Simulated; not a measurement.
# Ag, PBE: a self-consistent calculation at fixed positions

Program: an electronic-structure code (development build), plane waves with its own PAW datasets. The cell is a known structure type with other elements put in, then strained and with its atoms displaced. It was generated, and needn't be a real material.

## Input

Lengths are in Å, energies in eV and positions fractional. Keys for the starting density, mixing and convergence are left out.

```yaml
crystal:
  lattice:
    - [0.009376, 2.193884, 2.173121]
    - [2.16758, 0.032124, 2.150373]
    - [2.175928, 2.179484, 0.023776]
  atoms:
    - { symbol: Ag, position: [0.955161, 0.071038, 0.00126] }
kpoints:
  mp_grid: { grid: [7, 7, 7], shift: [0.0, 0.5, 0.0] }
magnetization:
  spin_polarized: false
scf:
  occupations: { method: methfessel_paxton, width: 0.0365 }
  lower_state_search: "off"
hamiltonian:
  pseudopotentials: { kind: paw }
  xc: pbe
basis:
  ecutwfc: 420
```

## Result

- Free energy: -7590.4800 eV per cell, -7590.4800 eV per atom (its zero depends on the PAW datasets)
- Energy extrapolated to zero smearing: -7590.4799 eV per cell
- Valence electrons: 19
- k-points at the start of the run: 172
- Spin: not polarised

Electrons near each atom are the smooth valence density's integral over a sphere (radii in Å: Ag 1.40). The spheres may overlap, only waves up to 11 Å⁻¹ are summed, and the values aren't ionic charges.

| Atom | Electrons |
|---|---|
| Ag 1 | 17.93 |

Long-wave Fourier components of the smooth valence density, as its integral over the cell times exp(-iG·r), in electrons:

| h k l | d, Å | Re | Im |
|---|---|---|---|
| 1 1 1 | 2.522 | 10.7 | -1.87 |
| 1 0 0 | 2.508 | 10.4 | 3.02 |
| 0 0 1 | 2.485 | 10.8 | -0.09 |
| 0 1 0 | 2.473 | 9.65 | -4.62 |
| 1 0 1 | 2.170 | 8.95 | 2.52 |
| 0 1 1 | 2.167 | 8.34 | -4.07 |
| 1 1 0 | 2.150 | 9.07 | -1.51 |
| 2 1 1 | 1.544 | 5.37 | 0.59 |
| 1 1 2 | 1.540 | 5.28 | -0.96 |
| 1 -1 0 | 1.527 | 3.93 | 3.50 |
| 1 2 1 | 1.526 | 4.28 | -3.05 |
| 1 0 -1 | 1.526 | 5.04 | 1.50 |
| 0 1 -1 | 1.511 | 4.66 | -2.18 |
| 2 1 2 | 1.318 | 3.61 | 0.37 |

This state isn't known to be the ground state.
